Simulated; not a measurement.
# In4Ni2S8, revPBE: a self-consistent calculation at fixed positions

Program: an electronic-structure code (development build), plane waves with its own PAW datasets. The cell is a slab in vacuum. It was generated, and needn't be a real material.

## Input

Lengths are in Å, energies in eV and positions fractional. Keys for the starting density, mixing and convergence are left out.

```yaml
crystal:
  lattice:
    - [7.29876, 0.0, 0.0]
    - [0.058058, -10.516276, 0.0]
    - [0.0, 0.0, 19.22672614]
  atoms:
    - { symbol: In, position: [0.366362, 0.739581, 0.44209295] }
    - { symbol: In, position: [0.873954, 0.731178, 0.44945576] }
    - { symbol: In, position: [0.123707, 0.490071, 0.55005973] }
    - { symbol: In, position: [0.596744, 0.991954, 0.55128498] }
    - { symbol: Ni, position: [0.129189, 0.112326, 0.46456763] }
    - { symbol: Ni, position: [0.608742, 0.354166, 0.45178003] }
    - { symbol: S, position: [0.878968, 0.50374, 0.45872183] }
    - { symbol: S, position: [0.360336, 0.983797, 0.45056461] }
    - { symbol: S, position: [0.632173, 0.23205, 0.55790705] }
    - { symbol: S, position: [0.130808, 0.262089, 0.55237493] }
    - { symbol: S, position: [0.367071, 0.497054, 0.4429637] }
    - { symbol: S, position: [0.857389, 0.992418, 0.46077701] }
    - { symbol: S, position: [0.141432, 0.727761, 0.53420032] }
    - { symbol: S, position: [0.619796, 0.755274, 0.54651552] }
kpoints:
  mp_grid: { grid: [3, 2, 1], shift: [0.5, 0.5, 0.0] }
magnetization:
  spin_polarized: false
scf:
  occupations: { method: fermi_dirac }
  lower_state_search: "off"
hamiltonian:
  pseudopotentials: { kind: paw }
  xc: revpbe
efield:
  axis: 3
  dipole_correction: true
basis:
  ecutwfc: 420
```

## Result

- Free energy: -41337.4341 eV per cell, -2952.6739 eV per atom (its zero depends on the PAW datasets)
- Energy extrapolated to zero smearing: -41337.2091 eV per cell
- Valence electrons: 136
- k-points at the start of the run: 3
- Spin: not polarised

Electrons near each atom are the smooth valence density's integral over a sphere (radii in Å: In 1.40, Ni 1.38, S 1.32). The spheres may overlap, only waves up to 11 Å⁻¹ are summed, and the values aren't ionic charges.

| Atom | Electrons |
|---|---|
| In 1 | 11.45 |
| In 2 | 11.43 |
| In 3 | 11.46 |
| In 4 | 11.41 |
| Ni 5 | 17.41 |
| Ni 6 | 17.12 |
| S 7 | 5.29 |
| S 8 | 5.31 |
| S 9 | 5.08 |
| S 10 | 5.19 |
| S 11 | 5.22 |
| S 12 | 5.18 |
| S 13 | 5.36 |
| S 14 | 5.24 |

Long-wave Fourier components of the smooth valence density, as its integral over the cell times exp(-iG·r), in electrons:

| h k l | d, Å | Re | Im |
|---|---|---|---|
| 0 0 1 | 19.227 | -128 | -9.64 |
| 0 1 0 | 10.516 | 0.02 | -0.32 |
| 0 0 2 | 9.613 | 105 | 18.0 |
| 0 1 1 | 9.226 | 2.22 | 2.00 |
| 0 1 -1 | 9.226 | -2.98 | -0.71 |
| 1 0 0 | 7.299 | -2.60 | -4.13 |
| 0 1 2 | 7.095 | -2.64 | -3.75 |
| 0 1 -2 | 7.095 | 5.36 | 0.74 |
| 1 0 1 | 6.824 | 1.21 | 5.03 |
| 1 0 -1 | 6.824 | 2.40 | 2.89 |
| 0 0 3 | 6.409 | -73.2 | -24.1 |
| 1 1 0 | 6.012 | -1.52 | 1.21 |
| 1 -1 0 | 5.981 | -2.60 | -1.92 |
| 1 0 2 | 5.813 | 1.21 | -5.32 |

This state isn't known to be the ground state.
